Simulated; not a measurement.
# Cu4As4S4, r2SCAN: a self-consistent calculation at fixed positions

Program: an electronic-structure code (development build), plane waves with its own PAW datasets. The cell matches entry 2217766 of the Crystallography Open Database, at 0.965 times its volume per atom.

## Input

Lengths are in Å, energies in eV and positions fractional. Keys for the starting density, mixing and convergence are left out.

```yaml
crystal:
  lattice:
    - [11.21220352, 0.0, 0.0]
    - [0.0, 3.70871274, 0.0]
    - [0.0, 0.0, 5.38822118]
  atoms:
    - { symbol: Cu, position: [0.17454, 0.25, 0.06264], spin: 1.0 }
    - { symbol: Cu, position: [0.32546, 0.75, 0.56264], spin: 1.0 }
    - { symbol: Cu, position: [0.67454, 0.25, 0.43736], spin: 1.0 }
    - { symbol: Cu, position: [0.82546, 0.75, 0.93736], spin: 1.0 }
    - { symbol: As, position: [0.01373, 0.25, 0.35177], spin: 0.0 }
    - { symbol: As, position: [0.48627, 0.75, 0.85177], spin: 0.0 }
    - { symbol: As, position: [0.51373, 0.25, 0.14823], spin: 0.0 }
    - { symbol: As, position: [0.98627, 0.75, 0.64823], spin: 0.0 }
    - { symbol: S, position: [0.16576, 0.75, 0.8196], spin: 0.0 }
    - { symbol: S, position: [0.33424, 0.25, 0.3196], spin: 0.0 }
    - { symbol: S, position: [0.66576, 0.75, 0.6804], spin: 0.0 }
    - { symbol: S, position: [0.83424, 0.25, 0.1804], spin: 0.0 }
kpoints:
  mp_grid: { grid: [2, 5, 4], shift: [0.5, 0.0, 0.5] }
magnetization:
  spin_polarized: true
scf:
  occupations: { method: fermi_dirac }
hamiltonian:
  pseudopotentials: { kind: paw }
  xc: r2scan
basis:
  ecutwfc: 500
```

## Result

- Free energy: -49609.2856 eV per cell, -4134.1071 eV per atom (its zero depends on the PAW datasets)
- Energy extrapolated to zero smearing: -49609.2682 eV per cell
- Valence electrons: 160
- k-points at the start of the run: 6
- Spin: collinear, with every site's spin moment under 0.01 μB

Electrons near each atom are the smooth valence density's integral over a sphere (radii in Å: Cu 1.40, As 1.40, S 1.32). The spheres may overlap, only waves up to 11 Å⁻¹ are summed, and the values aren't ionic charges.

| Atom | Electrons |
|---|---|
| Cu 1 | 18.86 |
| Cu 2 | 18.86 |
| Cu 3 | 18.86 |
| Cu 4 | 18.86 |
| As 5 | 14.26 |
| As 6 | 14.26 |
| As 7 | 14.26 |
| As 8 | 14.26 |
| S 9 | 5.57 |
| S 10 | 5.57 |
| S 11 | 5.57 |
| S 12 | 5.57 |

Long-wave Fourier components of the smooth valence density, as its integral over the cell times exp(-iG·r), in electrons:

| h k l | d, Å | Re | Im |
|---|---|---|---|
| 2 0 0 | 5.606 | 1.50 | 0.00 |
| 1 0 1 | 4.856 | 2.63 | 0.00 |
| 1 0 -1 | 4.856 | 2.63 | 0.00 |
| 2 0 1 | 3.885 | -14.9 | 0.00 |
| 2 0 -1 | 3.885 | 14.9 | 0.00 |
| 2 1 0 | 3.093 | -45.5 | 0.00 |
| 2 -1 0 | 3.093 | 45.5 | 0.00 |
| 3 0 1 | 3.071 | -82.0 | 0.00 |
| 3 0 -1 | 3.071 | -82.0 | 0.00 |
| 0 1 1 | 3.055 | -64.8 | 0.00 |
| 0 1 -1 | 3.055 | 64.8 | 0.00 |
| 1 1 1 | 2.947 | -41.9 | 0.00 |
| 1 1 -1 | 2.947 | -41.9 | 0.00 |
| 1 -1 1 | 2.947 | 41.9 | 0.00 |

This state isn't known to be the ground state.
